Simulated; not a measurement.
# F3TiBa, r2SCAN: a self-consistent calculation at fixed positions

Program: an electronic-structure code (development build), plane waves with its own PAW datasets. The cell is a known structure type with other elements put in, at an estimated volume. It was generated, and needn't be a real material.

## Input

Lengths are in Å, energies in eV and positions fractional. Keys for the starting density, mixing and convergence are left out.

```yaml
crystal:
  lattice:
    - [4.2747648, 0.0, 0.0]
    - [0.0, 4.2747648, 0.0]
    - [0.0, 0.0, 4.2747648]
  atoms:
    - { symbol: F, position: [0.0, 0.0, 0.5] }
    - { symbol: F, position: [0.5, 0.0, 0.0] }
    - { symbol: F, position: [0.0, 0.5, 0.0] }
    - { symbol: Ti, position: [0.5, 0.5, 0.5] }
    - { symbol: Ba, position: [0.0, 0.0, 0.0] }
kpoints:
  mp_grid: { grid: [4, 4, 4], shift: [0.0, 0.0, 0.0] }
magnetization:
  spin_polarized: false
scf:
  occupations: { method: fermi_dirac }
  lower_state_search: "off"
hamiltonian:
  pseudopotentials: { kind: paw }
  xc: r2scan
basis:
  ecutwfc: 500
```

## Result

- Free energy: -10894.4985 eV per cell, -2178.8997 eV per atom (its zero depends on the PAW datasets)
- Energy extrapolated to zero smearing: -10894.3967 eV per cell
- Valence electrons: 43
- k-points at the start of the run: 10
- Spin: not polarised

Electrons near each atom are the smooth valence density's integral over a sphere (radii in Å: F 0.96, Ti 1.40, Ba 1.40). The spheres may overlap, only waves up to 11 Å⁻¹ are summed, and the values aren't ionic charges.

| Atom | Electrons |
|---|---|
| F 1 | 6.85 |
| F 2 | 6.85 |
| F 3 | 6.85 |
| Ti 4 | 10.37 |
| Ba 5 | 8.20 |

Long-wave Fourier components of the smooth valence density, as its integral over the cell times exp(-iG·r), in electrons:

| h k l | d, Å | Re | Im |
|---|---|---|---|
| 0 0 1 | 4.275 | 3.18 | 0.00 |
| 0 1 0 | 4.275 | 3.18 | 0.00 |
| 1 0 0 | 4.275 | 3.18 | 0.00 |
| 0 1 1 | 3.023 | 5.45 | 0.00 |
| 0 1 -1 | 3.023 | 5.45 | 0.00 |
| 1 0 1 | 3.023 | 5.45 | 0.00 |
| 1 0 -1 | 3.023 | 5.45 | 0.00 |
| 1 1 0 | 3.023 | 5.45 | 0.00 |
| 1 -1 0 | 3.023 | 5.45 | 0.00 |
| 1 1 1 | 2.468 | -18.6 | 0.00 |
| 1 1 -1 | 2.468 | -18.6 | 0.00 |
| 1 -1 1 | 2.468 | -18.6 | 0.00 |
| 1 -1 -1 | 2.468 | -18.6 | 0.00 |
| 0 0 2 | 2.137 | 20.0 | 0.00 |

This state isn't known to be the ground state.
